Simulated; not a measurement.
# V4C6Li2H2, r2SCAN: a self-consistent calculation at fixed positions

Program: an electronic-structure code (development build), plane waves with its own PAW datasets. The cell is a known structure type with other elements put in, at an estimated volume. It was generated, and needn't be a real material.

## Input

Lengths are in Å, energies in eV and positions fractional. Keys for the starting density, mixing and convergence are left out.

```yaml
crystal:
  lattice:
    - [6.155486, 0.0, 0.0]
    - [0.0, 6.155486, 0.0]
    - [0.0, 0.0, 3.384453]
  atoms:
    - { symbol: V, position: [0.18142, 0.68142, 0.5] }
    - { symbol: V, position: [0.31858, 0.18142, 0.5] }
    - { symbol: V, position: [0.81858, 0.31858, 0.5] }
    - { symbol: V, position: [0.68142, 0.81858, 0.5] }
    - { symbol: C, position: [0.63735, 0.13735, 0.0] }
    - { symbol: C, position: [0.86265, 0.63735, 0.0] }
    - { symbol: C, position: [0.36265, 0.86265, 0.0] }
    - { symbol: C, position: [0.13735, 0.36265, 0.0] }
    - { symbol: C, position: [0.0, 0.5, 0.0] }
    - { symbol: C, position: [0.5, 0.0, 0.0] }
    - { symbol: Li, position: [0.0, 0.0, 0.0] }
    - { symbol: Li, position: [0.5, 0.5, 0.0] }
    - { symbol: H, position: [0.0, 0.0, 0.5] }
    - { symbol: H, position: [0.5, 0.5, 0.5] }
kpoints:
  mp_grid: { grid: [3, 3, 5], shift: [0.0, 0.0, 0.5] }
magnetization:
  spin_polarized: false
scf:
  occupations: { method: methfessel_paxton, width: 0.0183 }
  lower_state_search: "off"
hamiltonian:
  pseudopotentials: { kind: paw }
  xc: r2scan
basis:
  ecutwfc: 500
```

## Result

- Free energy: -13611.6989 eV per cell, -972.2642 eV per atom (its zero depends on the PAW datasets)
- Energy extrapolated to zero smearing: -13611.6987 eV per cell
- Valence electrons: 84
- k-points at the start of the run: 9
- Spin: not polarised

Electrons near each atom are the smooth valence density's integral over a sphere (radii in Å: V 1.40, C 1.06, Li 1.40, H 0.66). The spheres may overlap, only waves up to 11 Å⁻¹ are summed, and the values aren't ionic charges.

| Atom | Electrons |
|---|---|
| V 1 | 12.04 |
| V 2 | 12.04 |
| V 3 | 12.04 |
| V 4 | 12.04 |
| C 5 | 4.49 |
| C 6 | 4.49 |
| C 7 | 4.49 |
| C 8 | 4.49 |
| C 9 | 5.45 |
| C 10 | 5.45 |
| Li 11 | 3.37 |
| Li 12 | 3.37 |
| H 13 | 0.65 |
| H 14 | 0.65 |

Long-wave Fourier components of the smooth valence density, as its integral over the cell times exp(-iG·r), in electrons:

| h k l | d, Å | Re | Im |
|---|---|---|---|
| 1 1 0 | 4.353 | -12.1 | 0.00 |
| 1 -1 0 | 4.353 | -12.1 | 0.00 |
| 0 0 1 | 3.385 | -17.8 | 0.00 |
| 0 2 0 | 3.078 | -13.7 | 0.00 |
| 2 0 0 | 3.078 | -13.7 | 0.00 |
| 1 2 0 | 2.753 | -14.8 | 0.00 |
| 1 -2 0 | 2.753 | 14.8 | 0.00 |
| 2 1 0 | 2.753 | 14.8 | 0.00 |
| 2 -1 0 | 2.753 | -14.8 | 0.00 |
| 1 1 1 | 2.672 | -0.11 | 0.00 |
| 1 1 -1 | 2.672 | -0.11 | 0.00 |
| 1 -1 1 | 2.672 | -0.11 | 0.00 |
| 1 -1 -1 | 2.672 | -0.11 | 0.00 |
| 0 2 1 | 2.277 | 21.7 | 0.00 |

This state isn't known to be the ground state.
